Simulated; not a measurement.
# Ru2Ge2Pr2, HSE06: a self-consistent calculation at fixed positions

Program: an electronic-structure code (development build), plane waves with its own PAW datasets. The cell is a known structure type with other elements put in, at an estimated volume. It was generated, and needn't be a real material.

## Input

Lengths are in Å, energies in eV and positions fractional. Keys for the starting density, mixing and convergence are left out.

```yaml
crystal:
  lattice:
    - [4.267148, 0.0, 0.0]
    - [0.0, 4.267148, 0.0]
    - [0.0, 0.0, 7.051233]
  atoms:
    - { symbol: Ru, position: [0.0, 0.0, 0.0] }
    - { symbol: Ru, position: [0.5, 0.5, 0.0] }
    - { symbol: Ge, position: [0.0, 0.5, 0.83] }
    - { symbol: Ge, position: [0.5, 0.0, 0.17] }
    - { symbol: Pr, position: [0.0, 0.5, 0.33] }
    - { symbol: Pr, position: [0.5, 0.0, 0.67] }
kpoints:
  mp_grid: { grid: [3, 3, 2], shift: [0, 0, 0] }
magnetization:
  spin_polarized: false
scf:
  occupations: { method: fermi_dirac, width: 0.0265 }
hamiltonian:
  pseudopotentials: { kind: paw }
  xc: hse06
basis:
  ecutwfc: 420
```

## Result

The hybrid ran on the mesh above. Its free energy and density were then corrected to a 4×4×3 mesh, by adding the change that a PBE run showed between the two meshes.

- Free energy: -34228.9516 eV per cell, -5704.8253 eV per atom (its zero depends on the PAW datasets)
- Valence electrons: 86
- k-points at the start of the run: 6
- Spin: not polarised

Electrons near each atom are the smooth valence density's integral over a sphere (radii in Å: Ru 1.40, Ge 1.40, Pr 1.40). The spheres may overlap, only waves up to 11 Å⁻¹ are summed, and the values aren't ionic charges.

| Atom | Electrons |
|---|---|
| Ru 1 | 15.42 |
| Ru 2 | 15.42 |
| Ge 3 | 13.47 |
| Ge 4 | 13.47 |
| Pr 5 | 10.34 |
| Pr 6 | 10.34 |

Long-wave Fourier components of the smooth valence density, as its integral over the cell times exp(-iG·r), in electrons:

| h k l | d, Å | Re | Im |
|---|---|---|---|
| 0 0 1 | 7.051 | 31.2 | 0.00 |
| 0 1 1 | 3.651 | 0.00 | -6.41 |
| 0 1 -1 | 3.651 | 0.00 | 6.41 |
| 1 0 1 | 3.651 | 0.00 | 6.41 |
| 1 0 -1 | 3.651 | 0.00 | -6.41 |
| 0 0 2 | 3.526 | 3.22 | 0.00 |
| 1 1 0 | 3.017 | -11.1 | 0.00 |
| 1 -1 0 | 3.017 | -11.1 | 0.00 |
| 1 1 1 | 2.774 | 13.8 | 0.00 |
| 1 1 -1 | 2.774 | 13.8 | 0.00 |
| 1 -1 1 | 2.774 | 13.8 | 0.00 |
| 1 -1 -1 | 2.774 | 13.8 | 0.00 |
| 0 1 2 | 2.718 | 0.00 | -23.3 |
| 0 1 -2 | 2.718 | 0.00 | 23.3 |

This state isn't known to be the ground state.
